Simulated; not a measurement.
# V2Os2O6, PBE +U: a self-consistent calculation at fixed positions

Program: an electronic-structure code (development build), plane waves with its own PAW datasets. The cell is a known structure type with other elements put in, at an estimated volume. It was generated, and needn't be a real material.

## Input

Lengths are in Å, energies in eV and positions fractional. Keys for the starting density, mixing and convergence are left out.

```yaml
crystal:
  lattice:
    - [2.30236604, 3.98781174, 0.0]
    - [-2.30236604, 3.98781174, 0.0]
    - [-2.30236604, 1.32926758, 4.4009035]
  atoms:
    - { symbol: V, position: [0.36029, 0.27942, 0.08087], spin: -2.0 }
    - { symbol: V, position: [0.63971, 0.72058, 0.91913], spin: -2.0 }
    - { symbol: Os, position: [0.15773, 0.68454, 0.47319], spin: 2.0 }
    - { symbol: Os, position: [0.84227, 0.31546, 0.52681], spin: 2.0 }
    - { symbol: O, position: [0.56256, 0.23448, 0.71868], spin: 0.0 }
    - { symbol: O, position: [0.20296, 0.84388, 0.71868], spin: 0.0 }
    - { symbol: O, position: [0.95316, 0.48428, 0.71868], spin: 0.0 }
    - { symbol: O, position: [0.43744, 0.76552, 0.28132], spin: 0.0 }
    - { symbol: O, position: [0.79704, 0.15612, 0.28132], spin: 0.0 }
    - { symbol: O, position: [0.04684, 0.51572, 0.28132], spin: 0.0 }
kpoints:
  mp_grid: { grid: [5, 5, 4], shift: [0.0, 0.5, 0.5] }
magnetization:
  spin_polarized: true
scf:
  occupations: { method: fermi_dirac, width: 0.018 }
hamiltonian:
  pseudopotentials: { kind: paw }
  xc: pbe
  hubbard: { projectors: atomic, sites: [{ species: V, l: d, u_eff: 5.1 }] }
basis:
  ecutwfc: 420
```

## Result

- Free energy: -31969.4819 eV per cell, -3196.9482 eV per atom (its zero depends on the PAW datasets)
- Energy extrapolated to zero smearing: -31969.4785 eV per cell
- Valence electrons: 94
- k-points at the start of the run: 50 (the crystal's symmetry wasn't imposed)
- Spin: collinear
- Total spin moment of the cell: about 0.0 μB

Electrons near each atom are the smooth valence density's integral over a sphere (radii in Å: V 1.40, Os 1.40, O 0.95). The spheres may overlap, only waves up to 11 Å⁻¹ are summed, and the values aren't ionic charges. The spin moments are the program's own, from other spheres that don't overlap.

| Atom | Electrons | Spin moment, μB |
|---|---|---|
| V 1 | 13.22 | -2.00 |
| V 2 | 13.22 | 2.00 |
| Os 3 | 18.91 | 0.02 |
| Os 4 | 18.91 | -0.02 |
| O 5 | 6.30 | 0.00 |
| O 6 | 6.29 | 0.00 |
| O 7 | 6.29 | 0.00 |
| O 8 | 6.30 | 0.00 |
| O 9 | 6.29 | 0.00 |
| O 10 | 6.29 | 0.00 |

Long-wave Fourier components of the smooth valence density, as its integral over the cell times exp(-iG·r), in electrons:

| h k l | d, Å | Re | Im |
|---|---|---|---|
| 0 0 1 | 4.401 | -11.6 | 0.00 |
| 1 0 0 | 3.817 | 2.85 | 0.00 |
| 0 1 1 | 3.817 | 2.86 | 0.00 |
| 1 1 0 | 3.817 | 2.86 | 0.00 |
| 0 1 0 | 3.413 | -14.8 | 0.00 |
| 1 0 -1 | 3.413 | -14.8 | 0.00 |
| 1 1 1 | 3.413 | -14.8 | 0.00 |
| 1 1 -1 | 2.543 | -22.5 | 0.00 |
| 0 1 2 | 2.543 | -22.5 | 0.00 |
| 1 0 1 | 2.543 | -22.5 | 0.00 |
| 1 -1 -1 | 2.302 | 16.6 | 0.00 |
| 2 1 0 | 2.302 | 16.6 | 0.00 |
| 1 2 1 | 2.302 | 16.6 | 0.00 |
| 0 1 -1 | 2.202 | 5.81 | 0.00 |

This state isn't known to be the ground state.
